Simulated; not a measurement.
# Sr4N2Br2, PBE: a self-consistent calculation at fixed positions

Program: an electronic-structure code (development build), plane waves with its own PAW datasets. The cell is strained, with displaced atoms. It was generated, and needn't be a real material.

## Input

Lengths are in Å, energies in eV and positions fractional. Keys for the starting density, mixing and convergence are left out.

```yaml
crystal:
  lattice:
    - [6.027413, 3.370199, 0.148134]
    - [-2.05346, 3.446966, -0.057762]
    - [0.212729, -2.29862, 7.482807]
  atoms:
    - { symbol: Sr, position: [0.125498, 0.365741, 0.654089] }
    - { symbol: Sr, position: [0.598329, 0.788732, 0.66633] }
    - { symbol: Sr, position: [0.380876, 0.180435, 0.318951] }
    - { symbol: Sr, position: [0.89045, 0.619271, 0.358537] }
    - { symbol: "N", position: [0.250066, 0.748224, 0.499028] }
    - { symbol: "N", position: [0.738211, 0.188524, 0.516201] }
    - { symbol: Br, position: [0.016658, 0.974678, 0.002096] }
    - { symbol: Br, position: [0.472136, 0.519477, 0.982036] }
kpoints:
  mp_grid: { grid: [3, 5, 3], shift: [0.5, 0.0, 0.5] }
magnetization:
  spin_polarized: false
scf:
  occupations: { method: methfessel_paxton, width: 0.079 }
  lower_state_search: "off"
hamiltonian:
  pseudopotentials: { kind: paw }
  xc: pbe
basis:
  ecutwfc: 420
```

## Result

- Free energy: -20520.4527 eV per cell, -2565.0566 eV per atom (its zero depends on the PAW datasets)
- Energy extrapolated to zero smearing: -20520.4527 eV per cell
- Valence electrons: 64
- k-points at the start of the run: 23
- Spin: not polarised

Electrons near each atom are the smooth valence density's integral over a sphere (radii in Å: Sr 1.40, N 1.02, Br 1.40). The spheres may overlap, only waves up to 11 Å⁻¹ are summed, and the values aren't ionic charges.

| Atom | Electrons |
|---|---|
| Sr 1 | 8.17 |
| Sr 2 | 8.16 |
| Sr 3 | 8.09 |
| Sr 4 | 8.14 |
| N 5 | 4.73 |
| N 6 | 4.68 |
| Br 7 | 6.09 |
| Br 8 | 6.11 |

Long-wave Fourier components of the smooth valence density, as the integral over the cell of the density times exp(-iG·r), in electrons:

| h k l | d, Å | Re | Im |
|---|---|---|---|
| 0 0 1 | 7.471 | -15.6 | 1.17 |
| 1 0 0 | 6.862 | -0.87 | -3.13 |
| 1 0 -1 | 5.360 | -0.04 | -0.34 |
| 1 0 1 | 4.795 | -1.44 | -2.50 |
| 0 1 -1 | 3.900 | 4.39 | 1.48 |
| 0 1 0 | 3.846 | -2.80 | 1.50 |
| 0 0 2 | 3.736 | 6.56 | -0.35 |
| 1 0 -2 | 3.446 | 2.84 | -0.08 |
| 1 -1 0 | 3.441 | 2.28 | 1.39 |
| 2 0 0 | 3.431 | 2.06 | 0.05 |
| 1 -1 1 | 3.392 | -4.45 | -0.18 |
| 1 1 -1 | 3.389 | 4.77 | -2.01 |
| 1 1 0 | 3.275 | -4.89 | 0.70 |
| 2 0 -1 | 3.258 | -4.48 | 0.75 |

This state isn't known to be the ground state.
